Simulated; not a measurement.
# Sm2Co10, PBE: a self-consistent calculation at fixed positions

Program: an electronic-structure code (development build), plane waves with its own PAW datasets. The cell is strained, with displaced atoms. It was generated, and needn't be a real material.

## Input

Lengths are in Å, energies in eV and positions fractional. Keys for the starting density, mixing and convergence are left out.

```yaml
crystal:
  lattice:
    - [5.19048, -0.028848, 0.032936]
    - [-2.594121, 4.303266, 3.994196]
    - [2.646324, -4.355531, 4.084248]
  atoms:
    - { symbol: Sm, position: [0.028303, 0.021697, 0.990437] }
    - { symbol: Sm, position: [0.938589, 0.526978, 0.562188] }
    - { symbol: Co, position: [0.300586, 0.846191, 0.213132] }
    - { symbol: Co, position: [0.368169, 0.330223, 0.64998] }
    - { symbol: Co, position: [0.663234, 0.647988, 0.33056] }
    - { symbol: Co, position: [0.676982, 0.152075, 0.834298] }
    - { symbol: Co, position: [0.550233, 0.249083, 0.236871] }
    - { symbol: Co, position: [0.428459, 0.735488, 0.749819] }
    - { symbol: Co, position: [0.449137, 0.465769, 0.038776] }
    - { symbol: Co, position: [0.499362, 0.994737, 0.469439] }
    - { symbol: Co, position: [0.016532, 0.501471, 0.985101] }
    - { symbol: Co, position: [0.014469, 0.989006, 0.505855] }
kpoints:
  mp_grid: { grid: [4, 3, 3], shift: [0.0, 0.0, 0.0] }
magnetization:
  spin_polarized: false
scf:
  occupations: { method: fermi_dirac }
  lower_state_search: "off"
hamiltonian:
  pseudopotentials: { kind: paw }
  xc: pbe
basis:
  ecutwfc: 420
```

## Result

- Free energy: -67739.1478 eV per cell, -5644.9290 eV per atom (its zero depends on the PAW datasets)
- Energy extrapolated to zero smearing: -67738.0938 eV per cell
- Valence electrons: 202
- k-points at the start of the run: 19
- Spin: not polarised

Electrons near each atom are the smooth valence density's integral over a sphere (radii in Å: Sm 1.40, Co 1.39). The spheres may overlap, only waves up to 11 Å⁻¹ are summed, and the values aren't ionic charges.

| Atom | Electrons |
|---|---|
| Sm 1 | 13.75 |
| Sm 2 | 13.81 |
| Co 3 | 16.91 |
| Co 4 | 16.81 |
| Co 5 | 16.67 |
| Co 6 | 16.69 |
| Co 7 | 16.90 |
| Co 8 | 16.74 |
| Co 9 | 16.58 |
| Co 10 | 16.92 |
| Co 11 | 16.85 |
| Co 12 | 16.79 |

Long-wave Fourier components of the smooth valence density, as its integral over the cell times exp(-iG·r), in electrons:

| h k l | d, Å | Re | Im |
|---|---|---|---|
| 0 0 1 | 5.936 | -3.27 | -1.52 |
| 0 1 0 | 5.859 | 0.04 | -2.31 |
| 1 -1 1 | 4.470 | -35.3 | 6.58 |
| 1 0 0 | 4.426 | -32.9 | -6.06 |
| 1 0 1 | 4.392 | 9.54 | 4.39 |
| 1 -1 0 | 4.341 | -7.89 | -12.5 |
| 0 1 -1 | 4.314 | -32.8 | -6.29 |
| 0 1 1 | 4.039 | -8.86 | -14.1 |
| 1 -1 2 | 3.103 | 7.68 | -12.8 |
| 1 -2 1 | 3.064 | -8.13 | 9.30 |
| 1 0 -1 | 3.057 | 2.32 | -14.0 |
| 1 1 0 | 3.053 | 13.5 | 5.04 |
| 1 0 2 | 3.023 | 20.6 | -2.13 |
| 1 1 1 | 2.989 | 9.22 | 8.08 |

This state isn't known to be the ground state.
